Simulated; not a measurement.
# P6Sn2, PBE: a self-consistent calculation at fixed positions

Program: an electronic-structure code (development build), plane waves with its own PAW datasets. The cell matches entry 1527463 of the Crystallography Open Database, at 1.010 times its volume per atom.

## Input

Lengths are in Å, energies in eV and positions fractional. Keys for the starting density, mixing and convergence are left out.

```yaml
crystal:
  lattice:
    - [3.701939, 2.137316, 3.516222]
    - [-3.701939, 2.137316, 3.516222]
    - [0.0, -4.274632, 3.516222]
  atoms:
    - { symbol: P, position: [0.7967, 0.255, 0.7967] }
    - { symbol: P, position: [0.7967, 0.7967, 0.255] }
    - { symbol: P, position: [0.255, 0.7967, 0.7967] }
    - { symbol: P, position: [0.2033, 0.745, 0.2033] }
    - { symbol: P, position: [0.745, 0.2033, 0.2033] }
    - { symbol: P, position: [0.2033, 0.2033, 0.745] }
    - { symbol: Sn, position: [0.2576, 0.2576, 0.2576] }
    - { symbol: Sn, position: [0.7424, 0.7424, 0.7424] }
kpoints:
  mp_grid: { grid: [4, 4, 4], shift: [0.0, 0.0, 0.0] }
magnetization:
  spin_polarized: false
scf:
  occupations: { method: fermi_dirac }
  lower_state_search: "off"
hamiltonian:
  pseudopotentials: { kind: paw }
  xc: pbe
basis:
  ecutwfc: 420
```

## Result

- Free energy: -16582.7899 eV per cell, -2072.8487 eV per atom (its zero depends on the PAW datasets)
- Energy extrapolated to zero smearing: -16582.7574 eV per cell
- Valence electrons: 58
- k-points at the start of the run: 13
- Spin: not polarised

Electrons near each atom are the smooth valence density's integral over a sphere (radii in Å: P 1.39, Sn 1.40). The spheres may overlap, only waves up to 11 Å⁻¹ are summed, and the values aren't ionic charges.

| Atom | Electrons |
|---|---|
| P 1 | 4.64 |
| P 2 | 4.64 |
| P 3 | 4.64 |
| P 4 | 4.64 |
| P 5 | 4.64 |
| P 6 | 4.64 |
| Sn 7 | 12.21 |
| Sn 8 | 12.21 |

Long-wave Fourier components of the smooth valence density, as its integral over the cell times exp(-iG·r), in electrons:

| h k l | d, Å | Re | Im |
|---|---|---|---|
| 0 0 1 | 5.479 | 2.89 | 0.00 |
| 0 1 0 | 5.479 | 2.89 | 0.00 |
| 1 0 0 | 5.479 | 2.89 | 0.00 |
| 0 1 1 | 4.073 | -14.0 | 0.00 |
| 1 0 1 | 4.073 | -14.0 | 0.00 |
| 1 1 0 | 4.073 | -14.0 | 0.00 |
| 0 1 -1 | 3.702 | 14.3 | 0.00 |
| 1 0 -1 | 3.702 | 14.3 | 0.00 |
| 1 -1 0 | 3.702 | 14.3 | 0.00 |
| 1 1 1 | 3.516 | 10.6 | 0.00 |
| 1 1 -1 | 3.067 | -2.99 | 0.00 |
| 1 -1 1 | 3.067 | -2.99 | 0.00 |
| 1 -1 -1 | 3.067 | -2.99 | 0.00 |
| 0 0 2 | 2.740 | -22.5 | 0.00 |

This state isn't known to be the ground state.
